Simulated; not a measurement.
# La2Pd2Si2, a composed functional: a self-consistent calculation at fixed positions

Program: an electronic-structure code (development build), plane waves with its own PAW datasets. The cell is a known structure type with other elements put in, at an estimated volume. It was generated, and needn't be a real material.

## Input

Lengths are in Å, energies in eV and positions fractional. Keys for the starting density, mixing and convergence are left out.

```yaml
crystal:
  lattice:
    - [4.33184909, 0.0, 0.0]
    - [-2.16592454, 3.75149355, 0.0]
    - [0.0, 0.0, 8.28180549]
  atoms:
    - { symbol: La, position: [0.0, 0.0, 0.0] }
    - { symbol: La, position: [0.0, 0.0, 0.5] }
    - { symbol: Pd, position: [0.3333, 0.6667, 0.25] }
    - { symbol: Pd, position: [0.6666, 0.3333, 0.75] }
    - { symbol: Si, position: [0.3333, 0.6667, 0.75] }
    - { symbol: Si, position: [0.6666, 0.3333, 0.25] }
kpoints:
  mp_grid: { grid: [5, 5, 2], shift: [0.0, 0.0, 0.5] }
magnetization:
  spin_polarized: false
scf:
  occupations: { method: fermi_dirac }
  lower_state_search: "off"
hamiltonian:
  pseudopotentials: { kind: paw }
  xc: { exchange: pbe, correlation: pbe }
basis:
  ecutwfc: 420
```

## Result

- Free energy: -27722.9667 eV per cell, -4620.4944 eV per atom (its zero depends on the PAW datasets)
- Energy extrapolated to zero smearing: -27722.8640 eV per cell
- Valence electrons: 66
- k-points at the start of the run: 9
- Spin: not polarised

Electrons near each atom are the smooth valence density's integral over a sphere (radii in Å: La 1.40, Pd 1.40, Si 1.40). The spheres may overlap, only waves up to 11 Å⁻¹ are summed, and the values aren't ionic charges.

| Atom | Electrons |
|---|---|
| La 1 | 8.18 |
| La 2 | 8.18 |
| Pd 3 | 17.42 |
| Pd 4 | 17.42 |
| Si 5 | 3.41 |
| Si 6 | 3.41 |

Long-wave Fourier components of the smooth valence density, as the integral over the cell of the density times exp(-iG·r), in electrons:

| h k l | d, Å | Re | Im |
|---|---|---|---|
| 0 0 2 | 4.141 | -20.3 | 0.00 |
| 0 1 0 | 3.752 | -4.31 | 0.00 |
| 1 -1 0 | 3.752 | -4.32 | 0.00 |
| 1 0 0 | 3.752 | -4.32 | 0.00 |
| 0 1 1 | 3.417 | 19.5 | 0.00 |
| 0 1 -1 | 3.417 | -19.5 | 0.00 |
| 1 0 1 | 3.417 | -19.5 | -0.01 |
| 1 0 -1 | 3.417 | 19.5 | 0.01 |
| 1 -1 1 | 3.417 | 19.5 | 0.01 |
| 1 -1 -1 | 3.417 | -19.5 | -0.01 |
| 0 1 2 | 2.780 | 18.6 | 0.00 |
| 0 1 -2 | 2.780 | 18.6 | 0.00 |
| 1 0 2 | 2.780 | 18.6 | 0.00 |
| 1 0 -2 | 2.780 | 18.6 | 0.00 |

This state isn't known to be the ground state.
